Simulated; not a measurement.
# Ga4ErV2, PBE: a self-consistent calculation at fixed positions

Program: an electronic-structure code (development build), plane waves with its own PAW datasets. The cell is a slab in vacuum. It was generated, and needn't be a real material.

## Input

Lengths are in Å, energies in eV and positions fractional. Keys for the starting density, mixing and convergence are left out.

```yaml
crystal:
  lattice:
    - [5.405787, 0.0, 0.0]
    - [1.564726, -8.385161, 0.0]
    - [0.0, 0.0, 14.944511]
  atoms:
    - { symbol: Ga, position: [0.659339, 0.944591, 0.02298] }
    - { symbol: Ga, position: [0.343867, 0.976364, 0.162455] }
    - { symbol: Ga, position: [0.092364, 0.770879, 0.092456] }
    - { symbol: Ga, position: [0.003582, 0.249074, 0.12818] }
    - { symbol: Er, position: [0.678458, 0.610771, 0.145468] }
    - { symbol: V, position: [0.199472, 0.482625, 0.002053] }
    - { symbol: V, position: [0.515849, 0.234436, 0.099174] }
kpoints:
  mp_grid: { grid: [4, 2, 1], shift: [0.0, 0.0, 0.0] }
magnetization:
  spin_polarized: false
scf:
  occupations: { method: fermi_dirac }
  lower_state_search: "off"
hamiltonian:
  pseudopotentials: { kind: paw }
  xc: pbe
basis:
  ecutwfc: 420
```

## Result

- Free energy: -33035.0756 eV per cell, -4719.2965 eV per atom (its zero depends on the PAW datasets)
- Energy extrapolated to zero smearing: -33034.5994 eV per cell
- Valence electrons: 100
- k-points at the start of the run: 6
- Spin: not polarised

Electrons near each atom are the smooth valence density's integral over a sphere (radii in Å: Ga 1.40, Er 1.40, V 1.40). The spheres may overlap, only waves up to 11 Å⁻¹ are summed, and the values aren't ionic charges.

| Atom | Electrons |
|---|---|
| Ga 1 | 11.77 |
| Ga 2 | 11.89 |
| Ga 3 | 11.89 |
| Ga 4 | 11.83 |
| Er 5 | 19.89 |
| V 6 | 11.61 |
| V 7 | 11.76 |

Long-wave Fourier components of the smooth valence density, as its integral over the cell times exp(-iG·r), in electrons:

| h k l | d, Å | Re | Im |
|---|---|---|---|
| 0 0 1 | 14.944 | 75.0 | -53.6 |
| 0 1 0 | 8.385 | -1.02 | 5.53 |
| 0 0 2 | 7.472 | 21.2 | -68.7 |
| 0 1 1 | 7.313 | 1.76 | 2.57 |
| 0 1 -1 | 7.313 | -4.58 | 4.65 |
| 0 1 2 | 5.579 | 1.42 | -0.87 |
| 0 1 -2 | 5.579 | -4.22 | 1.16 |
| 1 0 0 | 5.314 | -7.23 | 1.11 |
| 1 0 1 | 5.007 | -0.69 | 5.38 |
| 1 0 -1 | 5.007 | -7.22 | -5.46 |
| 0 0 3 | 4.981 | -20.5 | -42.3 |
| 1 1 0 | 4.915 | -15.2 | -3.13 |
| 1 1 1 | 4.669 | -30.2 | 13.2 |
| 1 1 -1 | 4.669 | 5.94 | 3.18 |

This state isn't known to be the ground state.
